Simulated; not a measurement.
# Sr2H2I2, a composed functional: a self-consistent calculation at fixed positions

Program: an electronic-structure code (development build), plane waves with its own PAW datasets. The cell is a known structure type with other elements put in, at an estimated volume, with no exact symmetry. It was generated, and needn't be a real material.

## Input

Lengths are in Å, energies in eV and positions fractional. Keys for the starting density, mixing and convergence are left out.

```yaml
crystal:
  lattice:
    - [4.2194233, 0.06281548, 0.00128355]
    - [0.06281548, 4.18413403, -0.03959699]
    - [0.00248048, -0.07654821, 8.2100165]
  atoms:
    - { symbol: Sr, position: [0.022866, 0.499892, 0.192632] }
    - { symbol: Sr, position: [0.483201, 0.962994, 0.834562] }
    - { symbol: H, position: [0.015806, 0.003065, 0.018041] }
    - { symbol: H, position: [0.504715, 0.434259, 0.025494] }
    - { symbol: I, position: [0.07824, 0.495891, 0.684269] }
    - { symbol: I, position: [0.487941, 0.960069, 0.286827] }
kpoints:
  mp_grid: { grid: [4, 4, 3], shift: [0.0, 0.5, 0.0] }
magnetization:
  spin_polarized: false
scf:
  occupations: { method: fermi_dirac }
  lower_state_search: "off"
hamiltonian:
  pseudopotentials: { kind: paw }
  xc: { exchange: r2scan, correlation: pbesol }
basis:
  ecutwfc: 500
```

## Result

- Free energy: -22238.6887 eV per cell, -3706.4481 eV per atom (its zero depends on the PAW datasets)
- Energy extrapolated to zero smearing: -22238.6887 eV per cell
- Valence electrons: 56
- k-points at the start of the run: 24
- Spin: not polarised

Electrons near each atom are the smooth valence density's integral over a sphere (radii in Å: Sr 1.40, H 0.66, I 1.40). The spheres may overlap, only waves up to 11 Å⁻¹ are summed, and the values aren't ionic charges.

| Atom | Electrons |
|---|---|
| Sr 1 | 8.11 |
| Sr 2 | 8.06 |
| H 3 | 0.66 |
| H 4 | 0.66 |
| I 5 | 15.25 |
| I 6 | 15.30 |

Long-wave Fourier components of the smooth valence density, as its integral over the cell times exp(-iG·r), in electrons:

| h k l | d, Å | Re | Im |
|---|---|---|---|
| 0 0 1 | 8.209 | -0.36 | -1.85 |
| 1 0 0 | 4.218 | -1.52 | -8.74 |
| 0 1 0 | 4.182 | -0.50 | 3.91 |
| 0 0 2 | 4.104 | -25.7 | -2.82 |
| 0 1 -1 | 3.755 | 1.04 | 11.8 |
| 1 0 1 | 3.753 | 1.71 | 12.9 |
| 1 0 -1 | 3.750 | -6.45 | -9.27 |
| 0 1 1 | 3.698 | 4.96 | -12.3 |
| 1 1 0 | 3.015 | -26.1 | 0.64 |
| 0 1 -2 | 2.957 | 1.81 | -21.6 |
| 1 0 2 | 2.943 | -1.38 | -13.2 |
| 1 0 -2 | 2.940 | 4.91 | 22.4 |
| 1 -1 0 | 2.926 | -25.7 | 7.44 |
| 0 1 2 | 2.902 | -2.80 | 15.4 |

This state isn't known to be the ground state.
